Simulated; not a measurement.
# LuPb, r2SCAN0: a self-consistent calculation at fixed positions

Program: an electronic-structure code (development build), plane waves with its own PAW datasets. The cell is a known structure type with other elements put in, then strained and with its atoms displaced. It was generated, and needn't be a real material.

## Input

Lengths are in Å, energies in eV and positions fractional. Keys for the starting density, mixing and convergence are left out.

```yaml
crystal:
  lattice:
    - [0.085668, 3.151022, 3.16384]
    - [3.039683, 0.103365, 3.146143]
    - [3.135647, 3.22929, 0.0074]
  atoms:
    - { symbol: Lu, position: [0.413514, 0.483292, 0.491694] }
    - { symbol: Pb, position: [0.996576, 0.947359, 0.96916] }
kpoints:
  mp_grid: { grid: [3, 3, 3], shift: [0, 0, 0] }
magnetization:
  spin_polarized: false
scf:
  occupations: { method: fermi_dirac }
hamiltonian:
  pseudopotentials: { kind: paw }
  xc: r2scan0
basis:
  ecutwfc: 500
```

## Result

The hybrid ran on the mesh above. Its free energy and density were then corrected to a 5×5×5 mesh, by adding the change that an r2SCAN run showed between the two meshes.

- Free energy: -26657.9057 eV per cell, -13328.9529 eV per atom (its zero depends on the PAW datasets)
- Valence electrons: 39
- k-points at the start of the run: 14
- Spin: not polarised

Electrons near each atom are the smooth valence density's integral over a sphere (radii in Å: Lu 1.40, Pb 1.40). The spheres may overlap, only waves up to 11 Å⁻¹ are summed, and the values aren't ionic charges.

| Atom | Electrons |
|---|---|
| Lu 1 | 22.73 |
| Pb 2 | 12.28 |

Long-wave Fourier components of the smooth valence density, as its integral over the cell times exp(-iG·r), in electrons:

| h k l | d, Å | Re | Im |
|---|---|---|---|
| 1 1 1 | 3.667 | -6.73 | -7.50 |
| 0 0 1 | 3.656 | -10.0 | 0.76 |
| 1 0 0 | 3.533 | -7.11 | -9.47 |
| 0 1 0 | 3.506 | -10.2 | 0.92 |
| 1 1 0 | 3.151 | 21.4 | 13.3 |
| 1 0 1 | 3.134 | 22.2 | 11.5 |
| 0 1 1 | 3.041 | 23.5 | 6.50 |
| 1 1 2 | 2.249 | 14.0 | 13.0 |
| 2 1 1 | 2.231 | 8.73 | 15.9 |
| 0 1 -1 | 2.213 | 18.8 | 1.42 |
| 1 0 -1 | 2.192 | 16.9 | 5.66 |
| 1 2 1 | 2.184 | 12.6 | 13.6 |
| 1 -1 0 | 2.121 | 16.7 | 4.22 |
| 2 1 2 | 1.921 | -0.50 | -9.00 |

This state isn't known to be the ground state.
